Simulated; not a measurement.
# Pd4As4S3, r2SCAN: a self-consistent calculation at fixed positions

Program: an electronic-structure code (development build), plane waves with its own PAW datasets. The cell is a crystal's, with a point defect. It was generated, and needn't be a real material.

## Input

Lengths are in Å, energies in eV and positions fractional. Keys for the starting density, mixing and convergence are left out.

```yaml
crystal:
  lattice:
    - [5.838787, 0.013978, 0.012508]
    - [0.013978, 5.910386, -0.044049]
    - [0.012508, -0.044049, 5.994546]
  atoms:
    - { symbol: Pd, position: [0.996418, 0.991052, 0.002248] }
    - { symbol: Pd, position: [0.535302, 0.001725, 0.495013] }
    - { symbol: Pd, position: [0.52627, 0.508427, 0.000646] }
    - { symbol: Pd, position: [0.994819, 0.519938, 0.503303] }
    - { symbol: As, position: [0.6309, 0.636019, 0.648794] }
    - { symbol: As, position: [0.883394, 0.42712, 0.115239] }
    - { symbol: As, position: [0.083669, 0.867238, 0.375095] }
    - { symbol: As, position: [0.33525, 0.109288, 0.881707] }
    - { symbol: S, position: [0.387824, 0.381585, 0.403884] }
    - { symbol: S, position: [0.169575, 0.579826, 0.906475] }
    - { symbol: S, position: [0.909391, 0.085328, 0.67331] }
kpoints:
  mp_grid: { grid: [3, 3, 3], shift: [0.5, 0.5, 0.5] }
magnetization:
  spin_polarized: false
scf:
  occupations: { method: fermi_dirac }
  lower_state_search: "off"
hamiltonian:
  pseudopotentials: { kind: paw }
  xc: r2scan
total_charge: 1
basis:
  ecutwfc: 500
```

## Result

- Free energy: -50130.8267 eV per cell, -4557.3479 eV per atom (its zero depends on the PAW datasets)
- Energy extrapolated to zero smearing: -50130.7391 eV per cell
- Valence electrons: 149
- k-points at the start of the run: 14
- Spin: not polarised

Electrons near each atom are the smooth valence density's integral over a sphere (radii in Å: Pd 1.40, As 1.40, S 1.32). The spheres may overlap, only waves up to 11 Å⁻¹ are summed, and the values aren't ionic charges.

| Atom | Electrons |
|---|---|
| Pd 1 | 17.69 |
| Pd 2 | 17.22 |
| Pd 3 | 17.66 |
| Pd 4 | 17.50 |
| As 5 | 14.15 |
| As 6 | 14.22 |
| As 7 | 14.13 |
| As 8 | 13.92 |
| S 9 | 5.22 |
| S 10 | 5.46 |
| S 11 | 5.53 |

Long-wave Fourier components of the smooth valence density, as its integral over the cell times exp(-iG·r), in electrons:

| h k l | d, Å | Re | Im |
|---|---|---|---|
| 0 0 1 | 5.994 | 0.17 | 5.22 |
| 0 1 0 | 5.910 | -4.92 | 5.69 |
| 1 0 0 | 5.839 | 8.73 | 2.79 |
| 0 1 -1 | 4.240 | -4.25 | -19.8 |
| 1 0 1 | 4.191 | 1.63 | -22.7 |
| 0 1 1 | 4.178 | -4.56 | -13.3 |
| 1 0 -1 | 4.173 | 2.39 | 12.4 |
| 1 1 0 | 4.163 | -1.10 | -12.9 |
| 1 -1 0 | 4.144 | 7.37 | -22.1 |
| 1 1 -1 | 3.431 | 24.8 | -2.16 |
| 1 -1 1 | 3.430 | 24.6 | 7.84 |
| 1 1 1 | 3.408 | 38.1 | -22.0 |
| 1 -1 -1 | 3.387 | 36.0 | -17.9 |
| 0 0 2 | 2.997 | 46.0 | 2.91 |

This state isn't known to be the ground state.
